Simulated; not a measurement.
# SbI4SrLi2, r2SCAN: a self-consistent calculation at fixed positions

Program: an electronic-structure code (development build), plane waves with its own PAW datasets. The cell is a known structure type with other elements put in, then strained and with its atoms displaced. It was generated, and needn't be a real material.

## Input

Lengths are in Å, energies in eV and positions fractional. Keys for the starting density, mixing and convergence are left out.

```yaml
crystal:
  lattice:
    - [-3.716305, 3.78363, 4.503388]
    - [3.680005, -3.687846, 4.391907]
    - [3.867129, 3.83867, -4.422545]
  atoms:
    - { symbol: Sb, position: [0.491543, 0.502357, 0.000375] }
    - { symbol: I, position: [0.147158, 0.547931, 0.000849] }
    - { symbol: I, position: [0.460338, 0.461097, 0.590474] }
    - { symbol: I, position: [0.521213, 0.14496, 0.992802] }
    - { symbol: I, position: [0.867759, 0.850804, 0.385259] }
    - { symbol: Sr, position: [0.010405, 0.003454, 0.005037] }
    - { symbol: Li, position: [0.766201, 0.242841, 0.511072] }
    - { symbol: Li, position: [0.26159, 0.746019, 0.497814] }
kpoints:
  mp_grid: { grid: [3, 3, 4], shift: [0.0, 0.0, 0.0] }
magnetization:
  spin_polarized: false
scf:
  occupations: { method: tetrahedron }
  lower_state_search: "off"
hamiltonian:
  pseudopotentials: { kind: paw }
  xc: r2scan
basis:
  ecutwfc: 500
```

## Result

- Free energy: -40575.7525 eV per cell, -5071.9691 eV per atom (its zero depends on the PAW datasets)
- Valence electrons: 99
- k-points at the start of the run: 19
- Spin: not polarised

Electrons near each atom are the smooth valence density's integral over a sphere (radii in Å: Sb 1.40, I 1.40, Sr 1.40, Li 1.40). The spheres may overlap, only waves up to 11 Å⁻¹ are summed, and the values aren't ionic charges.

| Atom | Electrons |
|---|---|
| Sb 1 | 13.64 |
| I 2 | 15.28 |
| I 3 | 15.21 |
| I 4 | 15.27 |
| I 5 | 15.22 |
| Sr 6 | 7.95 |
| Li 7 | 2.46 |
| Li 8 | 2.54 |

Long-wave Fourier components of the smooth valence density, as its integral over the cell times exp(-iG·r), in electrons:

| h k l | d, Å | Re | Im |
|---|---|---|---|
| 1 0 0 | 5.848 | -15.0 | -3.74 |
| 1 0 -1 | 5.777 | -14.9 | -0.91 |
| 0 1 0 | 5.728 | -15.5 | 1.07 |
| 0 1 -1 | 5.724 | -15.0 | 0.03 |
| 0 0 1 | 5.470 | 20.8 | -1.31 |
| 1 -1 0 | 5.255 | 21.6 | -2.00 |
| 1 1 -1 | 4.447 | -10.1 | 1.37 |
| 1 -1 1 | 3.808 | -17.9 | -2.64 |
| 1 -1 -1 | 3.771 | -16.8 | 1.61 |
| 1 1 0 | 3.466 | 17.3 | 36.6 |
| 1 1 -2 | 3.435 | 20.2 | 35.9 |
| 2 0 -1 | 3.430 | 14.5 | -33.2 |
| 0 2 -1 | 3.360 | 14.6 | -36.5 |
| 1 0 1 | 3.238 | 1.05 | -22.6 |

This state isn't known to be the ground state.
